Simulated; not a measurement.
# Te4Cu5Ga8, a composed functional: a self-consistent calculation at fixed positions

Program: an electronic-structure code (development build), plane waves with its own PAW datasets. The system is an isolated atom, molecule or cluster in a periodic box.

## Input

Lengths are in Å, energies in eV and positions fractional. Keys for the starting density, mixing and convergence are left out.

```yaml
crystal:
  lattice:
    - [16.975429, 0.0, 0.0]
    - [0.0, 16.814811, 0.0]
    - [0.0, 0.0, 17.068932]
  atoms:
    - { symbol: Te, position: [0.391884958, 0.506689268, 0.615656464] }
    - { symbol: Cu, position: [0.413862935, 0.273102302, 0.442745047], spin: 1 }
    - { symbol: Ga, position: [0.369449509, 0.361928616, 0.660584583] }
    - { symbol: Ga, position: [0.599138544, 0.29065761, 0.607557074] }
    - { symbol: Cu, position: [0.453331617, 0.583309361, 0.73096363], spin: 1 }
    - { symbol: Cu, position: [0.729481735, 0.419094656, 0.432555926], spin: 1 }
    - { symbol: Te, position: [0.623655847, 0.439538418, 0.54841456] }
    - { symbol: Ga, position: [0.685078921, 0.518898543, 0.659703564] }
    - { symbol: Ga, position: [0.270518265, 0.563529645, 0.557674493] }
    - { symbol: Te, position: [0.440611605, 0.410363508, 0.37938092] }
    - { symbol: Ga, position: [0.309699847, 0.477662256, 0.336128586] }
    - { symbol: Ga, position: [0.542086495, 0.409316061, 0.26903637] }
    - { symbol: Cu, position: [0.390048064, 0.702817043, 0.396848319], spin: 1 }
    - { symbol: Te, position: [0.531070912, 0.638255928, 0.446851098] }
    - { symbol: Ga, position: [0.588797646, 0.726897698, 0.553223627] }
    - { symbol: Cu, position: [0.497986201, 0.498128794, 0.50019857], spin: 1 }
    - { symbol: Ga, position: [0.625160133, 0.636458305, 0.326561603] }
kpoints:
  mp_grid: { grid: [1, 1, 1], shift: [0.0, 0.0, 0.0] }
magnetization:
  spin_polarized: true
scf:
  occupations: { method: fermi_dirac, width: 0.0523 }
hamiltonian:
  pseudopotentials: { kind: paw }
  xc: { exchange: r2scan, correlation: pbesol }
basis:
  ecutwfc: 500
```

## Result

- Free energy: -91537.9673 eV per cell, -5384.5863 eV per atom (its zero depends on the PAW datasets)
- Energy extrapolated to zero smearing: -91537.9438 eV per cell
- Valence electrons: 263
- k-points at the start of the run: 1
- Spin: collinear

Electrons near each atom are the smooth valence density's integral over a sphere (radii in Å: Te 1.40, Cu 1.40, Ga 1.40). The spheres may overlap, only waves up to 11 Å⁻¹ are summed, and the values aren't ionic charges. The spin moments are the program's own, from other spheres that don't overlap.

| Atom | Electrons | Spin moment, μB |
|---|---|---|
| Te 1 | 14.34 | 0.03 |
| Cu 2 | 18.09 | 0.15 |
| Ga 3 | 11.65 | -0.02 |
| Ga 4 | 11.57 | -0.01 |
| Cu 5 | 18.09 | 0.17 |
| Cu 6 | 18.05 | 0.21 |
| Te 7 | 14.29 | 0.03 |
| Ga 8 | 11.68 | 0.03 |
| Ga 9 | 11.72 | 0.03 |
| Te 10 | 14.30 | 0.03 |
| Ga 11 | 11.63 | 0.02 |
| Ga 12 | 11.67 | -0.01 |
| Cu 13 | 18.02 | 0.22 |
| Te 14 | 14.29 | 0.03 |
| Ga 15 | 11.67 | 0.01 |
| Cu 16 | 18.49 | 0.00 |
| Ga 17 | 11.64 | -0.03 |

Long-wave Fourier components of the smooth valence density, as its integral over the cell times exp(-iG·r), in electrons:

| h k l | d, Å | Re | Im |
|---|---|---|---|
| 0 0 1 | 17.069 | -186 | -4.53 |
| 1 0 0 | 16.975 | -186 | -5.80 |
| 0 1 0 | 16.815 | -183 | -4.12 |
| 1 0 1 | 12.036 | 128 | 3.61 |
| 1 0 -1 | 12.036 | 129 | -2.29 |
| 0 1 1 | 11.979 | 123 | 2.20 |
| 0 1 -1 | 11.979 | 124 | 8.04 |
| 1 1 0 | 11.946 | 126 | 1.51 |
| 1 -1 0 | 11.946 | 120 | 2.70 |
| 1 1 1 | 9.787 | -88.9 | 6.50 |
| 1 1 -1 | 9.787 | -79.6 | -3.40 |
| 1 -1 1 | 9.787 | -82.2 | 3.91 |
| 1 -1 -1 | 9.787 | -69.7 | 1.92 |
| 0 0 2 | 8.534 | 44.0 | 13.9 |

This state isn't known to be the ground state.
